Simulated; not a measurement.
# Pd2H7Rb4, PBE: a self-consistent calculation at fixed positions

Program: an electronic-structure code (development build), plane waves with its own PAW datasets. The cell is a crystal's, with a point defect. It was generated, and needn't be a real material.

## Input

Lengths are in Å, energies in eV and positions fractional. Keys for the starting density, mixing and convergence are left out.

```yaml
crystal:
  lattice:
    - [5.616941, -0.007808, -0.029321]
    - [-0.007808, 5.701016, 0.012364]
    - [-0.042746, 0.018025, 8.308177]
  atoms:
    - { symbol: Pd, position: [0.998045, 0.00249, 0.994783] }
    - { symbol: Pd, position: [0.490006, 0.506471, 0.507087] }
    - { symbol: H, position: [0.19927, 0.2018, 0.995159] }
    - { symbol: H, position: [0.298913, 0.7079, 0.500783] }
    - { symbol: H, position: [0.714889, 0.293143, 0.502573] }
    - { symbol: H, position: [0.003849, 0.013778, 0.198833] }
    - { symbol: H, position: [0.510626, 0.508268, 0.703808] }
    - { symbol: H, position: [0.49975, 0.495426, 0.306886] }
    - { symbol: H, position: [0.996346, 0.009173, 0.801012] }
    - { symbol: Rb, position: [0.009441, 0.506184, 0.250665] }
    - { symbol: Rb, position: [0.00613, 0.48944, 0.751474] }
    - { symbol: Rb, position: [0.5029, 0.988394, 0.254992] }
    - { symbol: Rb, position: [0.502945, 0.993848, 0.750234] }
kpoints:
  mp_grid: { grid: [3, 3, 2], shift: [0.0, 0.5, 0.0] }
magnetization:
  spin_polarized: false
scf:
  occupations: { method: fermi_dirac }
  lower_state_search: "off"
hamiltonian:
  pseudopotentials: { kind: paw }
  xc: pbe
basis:
  ecutwfc: 420
```

## Result

- Free energy: -27128.5303 eV per cell, -2086.8100 eV per atom (its zero depends on the PAW datasets)
- Energy extrapolated to zero smearing: -27128.4755 eV per cell
- Valence electrons: 79
- k-points at the start of the run: 10
- Spin: not polarised

Electrons near each atom are the smooth valence density's integral over a sphere (radii in Å: Pd 1.40, H 0.66, Rb 1.40). The spheres may overlap, only waves up to 11 Å⁻¹ are summed, and the values aren't ionic charges.

| Atom | Electrons |
|---|---|
| Pd 1 | 17.56 |
| Pd 2 | 17.69 |
| H 3 | 0.68 |
| H 4 | 0.72 |
| H 5 | 0.65 |
| H 6 | 0.68 |
| H 7 | 0.69 |
| H 8 | 0.68 |
| H 9 | 0.71 |
| Rb 10 | 7.47 |
| Rb 11 | 7.48 |
| Rb 12 | 7.47 |
| Rb 13 | 7.48 |

Long-wave Fourier components of the smooth valence density, as its integral over the cell times exp(-iG·r), in electrons:

| h k l | d, Å | Re | Im |
|---|---|---|---|
| 0 0 1 | 8.308 | -1.20 | 1.40 |
| 0 1 0 | 5.701 | -0.19 | -0.06 |
| 1 0 0 | 5.617 | -0.15 | -2.04 |
| 0 1 1 | 4.710 | 32.5 | -1.97 |
| 0 1 -1 | 4.691 | 30.9 | -1.62 |
| 1 0 -1 | 4.676 | 32.2 | 0.38 |
| 1 0 1 | 4.631 | 31.8 | -0.01 |
| 0 0 2 | 4.154 | 4.95 | 0.31 |
| 1 -1 0 | 4.006 | 8.37 | 3.55 |
| 1 1 0 | 3.996 | 10.2 | -0.52 |
| 1 -1 -1 | 3.624 | 2.89 | -2.08 |
| 1 1 -1 | 3.607 | -2.75 | -1.75 |
| 1 1 1 | 3.595 | -1.69 | 0.24 |
| 1 -1 1 | 3.594 | 2.19 | 0.01 |

This state isn't known to be the ground state.
